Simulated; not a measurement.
# F6PtMn, PBE +U: a self-consistent calculation at fixed positions

Program: an electronic-structure code (development build), plane waves with its own PAW datasets. The cell is strained, with displaced atoms. It was generated, and needn't be a real material.

## Input

Lengths are in Å, energies in eV and positions fractional. Keys for the starting density, mixing and convergence are left out.

```yaml
crystal:
  lattice:
    - [5.096777, -0.043424, 0.023673]
    - [-2.585995, 4.426723, -0.011248]
    - [0.047131, -2.936037, 4.809785]
  atoms:
    - { symbol: F, position: [0.259935, 0.892887, 0.728325] }
    - { symbol: F, position: [0.873867, 0.101855, 0.767794] }
    - { symbol: F, position: [0.608493, 0.438463, 0.754082] }
    - { symbol: F, position: [0.761794, 0.089842, 0.23169] }
    - { symbol: F, position: [0.158641, 0.904485, 0.245897] }
    - { symbol: F, position: [0.305982, 0.4987, 0.268561] }
    - { symbol: Pt, position: [0.96965, 0.964929, 0.956237] }
    - { symbol: Mn, position: [0.489177, 0.988017, 0.50957] }
kpoints:
  mp_grid: { grid: [4, 5, 4], shift: [0.0, 0.5, 0.0] }
magnetization:
  spin_polarized: true
scf:
  occupations: { method: cold, width: 0.2089 }
hamiltonian:
  pseudopotentials: { kind: paw }
  xc: pbe
  hubbard:
    projectors: all-electron-ortho-atomic
    sites: [{ species: Mn, l: d, u_eff: 2.0 }]
basis:
  ecutwfc: 420
```

## Result

- Free energy: -21266.3986 eV per cell, -2658.2998 eV per atom (its zero depends on the PAW datasets)
- Energy extrapolated to zero smearing: -21266.3985 eV per cell
- Valence electrons: 75
- k-points at the start of the run: 42
- Spin: collinear
- Total spin moment of the cell: about 5.0 μB

Electrons near each atom are the smooth valence density's integral over a sphere (radii in Å: F 0.96, Pt 1.40, Mn 1.40). The spheres may overlap, only waves up to 11 Å⁻¹ are summed, and the values aren't ionic charges. The spin moments are the program's own, from other spheres that don't overlap.

| Atom | Electrons | Spin moment, μB |
|---|---|---|
| F 1 | 6.82 | 0.05 |
| F 2 | 6.94 | 0.03 |
| F 3 | 6.76 | 0.07 |
| F 4 | 6.74 | 0.04 |
| F 5 | 6.71 | 0.04 |
| F 6 | 6.72 | 0.04 |
| Pt 7 | 17.71 | 0.28 |
| Mn 8 | 15.36 | 3.36 |

Eigenvalues of the Hubbard occupation matrices (spin up; spin down):

- Mn 8 3d: 0.66 0.94 0.99 0.99 1.00; 0.06 0.07 0.08 0.12 0.16

Long-wave Fourier components of the smooth valence density, as its integral over the cell times exp(-iG·r), in electrons:

| h k l | d, Å | Re | Im |
|---|---|---|---|
| 0 0 1 | 4.810 | 1.44 | 4.43 |
| 1 -1 0 | 4.238 | 0.25 | 0.82 |
| 0 1 -1 | 4.212 | 0.39 | -3.40 |
| 1 0 0 | 4.200 | 2.06 | -1.09 |
| 1 -1 1 | 3.797 | 32.3 | 3.80 |
| 0 1 0 | 3.760 | 31.5 | 1.66 |
| 1 0 -1 | 3.730 | 31.2 | 5.53 |
| 1 0 1 | 2.796 | 13.4 | 4.67 |
| 0 1 -2 | 2.790 | 11.1 | 3.21 |
| 1 -1 -1 | 2.790 | 11.8 | -2.18 |
| 1 -2 1 | 2.563 | 3.72 | 1.48 |
| 2 -1 0 | 2.548 | 7.58 | 6.55 |
| 1 1 -1 | 2.526 | 7.17 | 0.31 |
| 1 -1 2 | 2.429 | -2.71 | 6.78 |

This state isn't known to be the ground state.
